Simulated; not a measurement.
# AgCrSe2S, PBEsol with spin-orbit coupling: a self-consistent calculation at fixed positions

Program: an electronic-structure code (development build), plane waves with its own PAW datasets. The cell is a crystal's, with a point defect. It was generated, and needn't be a real material.

## Input

Lengths are in Å, energies in eV and positions fractional. Keys for the starting density, mixing and convergence are left out.

```yaml
crystal:
  lattice:
    - [2.039133, 3.510316, 0.071214]
    - [-2.053631, 3.518687, 0.057673]
    - [-2.02279, 1.31861, 7.837125]
  atoms:
    - { symbol: Ag, position: [0.162349, 0.687864, 0.455669] }
    - { symbol: Cr, position: [0.989334, 0.010284, 0.996248] }
    - { symbol: Se, position: [0.267132, 0.463322, 0.805723] }
    - { symbol: Se, position: [0.742153, 0.532915, 0.197296] }
    - { symbol: S, position: [0.402728, 0.12647, 0.288692] }
kpoints:
  mp_grid: { grid: [5, 5, 3], shift: [0.5, 0.0, 0.5] }
magnetization:
  noncollinear: true
  spin_orbit: true
scf:
  occupations: { method: gaussian, width: 0.0204 }
hamiltonian:
  pseudopotentials: { kind: paw_fr }
  xc: pbesol
basis:
  ecutwfc: 420
```

## Result

- Free energy: -22603.4576 eV per cell, -4520.6915 eV per atom (its zero depends on the PAW datasets)
- Energy extrapolated to zero smearing: -22603.4559 eV per cell
- Valence electrons: 71
- k-points at the start of the run: 38
- Spin: spinor wavefunctions, with every site's spin moment under 0.01 μB

Electrons near each atom are the smooth valence density's integral over a sphere (radii in Å: Ag 1.40, Cr 1.40, Se 1.40, S 1.32). The spheres may overlap, only waves up to 11 Å⁻¹ are summed, and the values aren't ionic charges.

| Atom | Electrons |
|---|---|
| Ag 1 | 17.98 |
| Cr 2 | 12.78 |
| Se 3 | 14.81 |
| Se 4 | 15.07 |
| S 5 | 5.36 |

Long-wave Fourier components of the smooth valence density, as its integral over the cell times exp(-iG·r), in electrons:

| h k l | d, Å | Re | Im |
|---|---|---|---|
| 0 0 1 | 7.818 | 4.67 | -9.69 |
| 0 0 2 | 3.909 | 0.60 | 10.4 |
| 0 1 1 | 3.510 | 13.1 | -13.0 |
| 1 0 0 | 3.503 | 12.9 | -13.0 |
| 1 1 0 | 3.455 | 11.8 | 11.9 |
| 1 1 1 | 3.399 | -16.3 | -9.12 |
| 0 1 0 | 3.380 | -15.7 | 9.50 |
| 1 0 -1 | 3.358 | -13.7 | 12.0 |
| 1 0 1 | 3.057 | 19.0 | 11.2 |
| 0 1 2 | 3.050 | 17.8 | 9.65 |
| 1 1 -1 | 2.966 | 18.4 | -10.5 |
| 1 1 2 | 2.862 | 0.92 | 11.6 |
| 0 1 -1 | 2.810 | 0.34 | -11.1 |
| 1 0 -2 | 2.788 | -1.96 | -9.64 |

A later search on this cell and these settings reached a state 395 meV per atom lower, so the state above isn't the ground state.
